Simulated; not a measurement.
# Be5Au, r2SCAN: a self-consistent calculation at fixed positions

Program: an electronic-structure code (development build), plane waves with its own PAW datasets. The cell is strained, with displaced atoms. It was generated, and needn't be a real material.

## Input

Lengths are in Å, energies in eV and positions fractional. Keys for the starting density, mixing and convergence are left out.

```yaml
crystal:
  lattice:
    - [0.056119, 3.141117, 3.18872]
    - [3.201422, 0.065941, 3.178898]
    - [3.217994, 3.147868, 0.049369]
  atoms:
    - { symbol: Be, position: [0.58381, 0.592193, 0.664174] }
    - { symbol: Be, position: [0.21118, 0.598956, 0.665139] }
    - { symbol: Be, position: [0.633807, 0.627035, 0.115355] }
    - { symbol: Be, position: [0.642085, 0.088736, 0.63437] }
    - { symbol: Au, position: [0.982131, 0.001211, 0.057411] }
    - { symbol: Be, position: [0.177535, 0.273638, 0.269525] }
kpoints:
  mp_grid: { grid: [5, 5, 5], shift: [0.0, 0.5, 0.5] }
magnetization:
  spin_polarized: false
scf:
  occupations: { method: fermi_dirac, width: 0.0488 }
  lower_state_search: "off"
hamiltonian:
  pseudopotentials: { kind: paw }
  xc: r2scan
basis:
  ecutwfc: 500
```

## Result

- Free energy: -13628.6779 eV per cell, -2271.4463 eV per atom (its zero depends on the PAW datasets)
- Energy extrapolated to zero smearing: -13628.6711 eV per cell
- Valence electrons: 29
- k-points at the start of the run: 63
- Spin: not polarised

Electrons near each atom are the smooth valence density's integral over a sphere (radii in Å: Be 1.31, Au 1.40). The spheres may overlap, only waves up to 11 Å⁻¹ are summed, and the values aren't ionic charges.

| Atom | Electrons |
|---|---|
| Be 1 | 2.31 |
| Be 2 | 2.33 |
| Be 3 | 2.18 |
| Be 4 | 2.20 |
| Au 5 | 18.02 |
| Be 6 | 1.74 |

Long-wave Fourier components of the smooth valence density, as its integral over the cell times exp(-iG·r), in electrons:

| h k l | d, Å | Re | Im |
|---|---|---|---|
| 1 1 1 | 3.704 | 11.3 | -3.30 |
| 0 0 1 | 3.627 | 11.7 | -3.92 |
| 1 0 0 | 3.617 | 12.0 | 1.72 |
| 0 1 0 | 3.601 | 11.9 | 0.27 |
| 0 1 1 | 3.181 | 10.6 | -4.33 |
| 1 1 0 | 3.159 | 12.1 | 1.12 |
| 1 0 1 | 3.111 | 11.6 | -3.42 |
| 1 2 1 | 2.255 | 8.36 | -2.48 |
| 1 1 2 | 2.250 | 6.92 | -5.08 |
| 2 1 1 | 2.237 | 8.64 | -1.10 |
| 1 0 -1 | 2.228 | 7.47 | 4.06 |
| 1 -1 0 | 2.199 | 8.27 | 1.26 |
| 0 1 -1 | 2.196 | 7.75 | 2.92 |
| 1 2 2 | 1.935 | 5.42 | -3.78 |

This state isn't known to be the ground state.
